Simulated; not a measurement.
# MgGe2, PBE: a self-consistent calculation at fixed positions

Program: an electronic-structure code (development build), plane waves with its own PAW datasets. The cell is a known structure type with other elements put in, at an estimated volume. It was generated, and needn't be a real material.

## Input

Lengths are in Å, energies in eV and positions fractional. Keys for the starting density, mixing and convergence are left out.

```yaml
crystal:
  lattice:
    - [3.704218, 0.0, 0.0]
    - [-1.852109, 3.207949, 0.0]
    - [0.0, 0.0, 4.230133]
  atoms:
    - { symbol: Mg, position: [0.0, 0.0, 0.0] }
    - { symbol: Ge, position: [0.3333, 0.6667, 0.5] }
    - { symbol: Ge, position: [0.6666, 0.3333, 0.5] }
kpoints:
  mp_grid: { grid: [6, 6, 4], shift: [0.0, 0.0, 0.0] }
magnetization:
  spin_polarized: false
scf:
  occupations: { method: fermi_dirac }
  lower_state_search: "off"
hamiltonian:
  pseudopotentials: { kind: paw }
  xc: pbe
basis:
  ecutwfc: 420
```

## Result

- Free energy: -10510.9853 eV per cell, -3503.6618 eV per atom (its zero depends on the PAW datasets)
- Energy extrapolated to zero smearing: -10510.9705 eV per cell
- Valence electrons: 38
- k-points at the start of the run: 39
- Spin: not polarised

Electrons near each atom are the smooth valence density's integral over a sphere (radii in Å: Mg 1.40, Ge 1.40). The spheres may overlap, only waves up to 11 Å⁻¹ are summed, and the values aren't ionic charges.

| Atom | Electrons |
|---|---|
| Mg 1 | 8.91 |
| Ge 2 | 13.89 |
| Ge 3 | 13.89 |

Long-wave Fourier components of the smooth valence density, as its integral over the cell times exp(-iG·r), in electrons:

| h k l | d, Å | Re | Im |
|---|---|---|---|
| 0 0 1 | 4.230 | -14.6 | 0.00 |
| 0 1 0 | 3.208 | -2.83 | 0.00 |
| 1 0 0 | 3.208 | -2.83 | 0.00 |
| 1 -1 0 | 3.208 | -2.83 | 0.00 |
| 0 1 1 | 2.556 | 15.3 | 0.00 |
| 0 1 -1 | 2.556 | 15.3 | 0.00 |
| 1 0 1 | 2.556 | 15.3 | 0.00 |
| 1 0 -1 | 2.556 | 15.3 | 0.00 |
| 1 -1 1 | 2.556 | 15.3 | 0.00 |
| 1 -1 -1 | 2.556 | 15.3 | 0.00 |
| 0 0 2 | 2.115 | 21.2 | 0.00 |
| 1 1 0 | 1.852 | 19.1 | 0.00 |
| 1 -2 0 | 1.852 | 19.1 | 0.00 |
| 2 -1 0 | 1.852 | 19.1 | 0.01 |

This state isn't known to be the ground state.
